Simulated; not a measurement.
# F6Rb2MnK, a composed functional: a self-consistent calculation at fixed positions

Program: an electronic-structure code (development build), plane waves with its own PAW datasets. The cell is a known structure type with other elements put in, at an estimated volume. It was generated, and needn't be a real material.

## Input

Lengths are in Å, energies in eV and positions fractional. Keys for the starting density, mixing and convergence are left out.

```yaml
crystal:
  lattice:
    - [0.0, 6.159789, 0.0]
    - [6.159789, 0.0, 0.0]
    - [3.079894, 3.079894, -4.515268]
  atoms:
    - { symbol: F, position: [0.218, 0.218, 0.564] }
    - { symbol: F, position: [0.782, 0.782, 0.436] }
    - { symbol: F, position: [0.21, 0.21, 0.0] }
    - { symbol: F, position: [0.21, 0.79, 0.0] }
    - { symbol: F, position: [0.79, 0.79, 0.0] }
    - { symbol: F, position: [0.79, 0.21, 0.0] }
    - { symbol: Rb, position: [0.25, 0.75, 0.5] }
    - { symbol: Rb, position: [0.75, 0.25, 0.5] }
    - { symbol: Mn, position: [0.0, 0.0, 0.0] }
    - { symbol: K, position: [0.5, 0.5, 0.0] }
kpoints:
  mp_grid: { grid: [2, 2, 3], shift: [0, 0, 0] }
magnetization:
  spin_polarized: false
scf:
  occupations: { method: fermi_dirac, width: 0.0181 }
hamiltonian:
  pseudopotentials: { kind: paw }
  xc:
    exchange: pbe
    correlation: pbe
    exx: { coeff: 0.275, omega: 0.332 }
basis:
  ecutwfc: 420
```

## Result

The hybrid ran on the mesh above. Its free energy and density were then corrected to a 4×4×4 mesh, by adding the change that a PBE run showed between the two meshes.

- Free energy: -16833.6375 eV per cell, -1683.3638 eV per atom (its zero depends on the PAW datasets)
- Valence electrons: 84
- k-points at the start of the run: 6
- Spin: not polarised

Electrons near each atom are the smooth valence density's integral over a sphere (radii in Å: F 0.96, Rb 1.40, Mn 1.40, K 1.40). The spheres may overlap, only waves up to 11 Å⁻¹ are summed, and the values aren't ionic charges.

| Atom | Electrons |
|---|---|
| F 1 | 6.75 |
| F 2 | 6.75 |
| F 3 | 6.78 |
| F 4 | 6.78 |
| F 5 | 6.78 |
| F 6 | 6.78 |
| Rb 7 | 7.45 |
| Rb 8 | 7.45 |
| Mn 9 | 15.91 |
| K 10 | 7.91 |

Long-wave Fourier components of the smooth valence density, as its integral over the cell times exp(-iG·r), in electrons:

| h k l | d, Å | Re | Im |
|---|---|---|---|
| 0 1 0 | 5.089 | 14.8 | 0.00 |
| 0 1 1 | 5.089 | 14.8 | 0.00 |
| 1 0 0 | 5.089 | 14.8 | 0.00 |
| 1 0 1 | 5.089 | 14.8 | 0.00 |
| 0 0 1 | 4.515 | 20.4 | 0.00 |
| 1 -1 0 | 4.356 | 21.2 | 0.00 |
| 1 1 1 | 4.356 | 21.2 | 0.00 |
| 1 1 0 | 3.135 | 15.4 | 0.00 |
| 1 1 2 | 3.135 | 15.4 | 0.00 |
| 1 -1 1 | 3.135 | 15.4 | 0.00 |
| 1 -1 -1 | 3.135 | 15.4 | 0.00 |
| 0 2 1 | 3.080 | 15.8 | 0.00 |
| 2 0 1 | 3.080 | 15.8 | 0.00 |
| 0 1 -1 | 2.704 | 4.09 | 0.00 |

This state isn't known to be the ground state.
